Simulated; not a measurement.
# Tl3Er3Pd3, PBE: a self-consistent calculation at fixed positions

Program: an electronic-structure code (development build), plane waves with its own PAW datasets. The cell is strained, with displaced atoms. It was generated, and needn't be a real material.

## Input

Lengths are in Å, energies in eV and positions fractional. Keys for the starting density, mixing and convergence are left out.

```yaml
crystal:
  lattice:
    - [7.872091, -0.008109, 0.005699]
    - [-3.943068, 6.846332, -0.019416]
    - [0.002732, -0.009171, 3.743095]
  atoms:
    - { symbol: Tl, position: [0.258288, 0.027664, 0.962792] }
    - { symbol: Tl, position: [0.753756, 0.770144, 0.045544] }
    - { symbol: Tl, position: [0.997941, 0.247102, 0.017449] }
    - { symbol: Er, position: [0.587882, 0.028451, 0.550798] }
    - { symbol: Er, position: [0.438423, 0.434994, 0.518439] }
    - { symbol: Er, position: [0.994273, 0.597561, 0.509803] }
    - { symbol: Pd, position: [0.323804, 0.687781, 0.031151] }
    - { symbol: Pd, position: [0.667825, 0.345848, 0.004906] }
    - { symbol: Pd, position: [0.990588, 0.013731, 0.500294] }
kpoints:
  mp_grid: { grid: [3, 3, 5], shift: [0.5, 0.5, 0.0] }
magnetization:
  spin_polarized: false
scf:
  occupations: { method: fermi_dirac }
  lower_state_search: "off"
hamiltonian:
  pseudopotentials: { kind: paw }
  xc: pbe
basis:
  ecutwfc: 420
```

## Result

- Free energy: -91513.9782 eV per cell, -10168.2198 eV per atom (its zero depends on the PAW datasets)
- Energy extrapolated to zero smearing: -91513.1114 eV per cell
- Valence electrons: 159
- k-points at the start of the run: 23
- Spin: not polarised

Electrons near each atom are the smooth valence density's integral over a sphere (radii in Å: Tl 1.40, Er 1.40, Pd 1.40). The spheres may overlap, only waves up to 11 Å⁻¹ are summed, and the values aren't ionic charges.

| Atom | Electrons |
|---|---|
| Tl 1 | 11.44 |
| Tl 2 | 11.48 |
| Tl 3 | 11.46 |
| Er 4 | 20.02 |
| Er 5 | 19.99 |
| Er 6 | 19.98 |
| Pd 7 | 17.24 |
| Pd 8 | 17.35 |
| Pd 9 | 17.55 |

Long-wave Fourier components of the smooth valence density, as its integral over the cell times exp(-iG·r), in electrons:

| h k l | d, Å | Re | Im |
|---|---|---|---|
| 0 1 0 | 6.842 | -1.40 | -1.79 |
| 1 -1 0 | 6.830 | -3.55 | -3.96 |
| 1 0 0 | 6.817 | -3.59 | 4.36 |
| 1 -2 0 | 3.950 | 9.47 | 19.2 |
| 1 1 0 | 3.943 | 16.3 | 13.8 |
| 2 -1 0 | 3.936 | 12.7 | -5.91 |
| 0 0 1 | 3.743 | -10.3 | 3.71 |
| 0 2 0 | 3.421 | 21.6 | -9.11 |
| 2 -2 0 | 3.415 | 26.2 | 4.61 |
| 2 0 0 | 3.409 | 24.6 | 0.23 |
| 0 1 -1 | 3.291 | -8.32 | -4.60 |
| 1 -1 1 | 3.288 | -4.06 | -2.18 |
| 1 0 -1 | 3.283 | -5.78 | 1.20 |
| 1 0 1 | 3.279 | -5.45 | -7.78 |

This state isn't known to be the ground state.
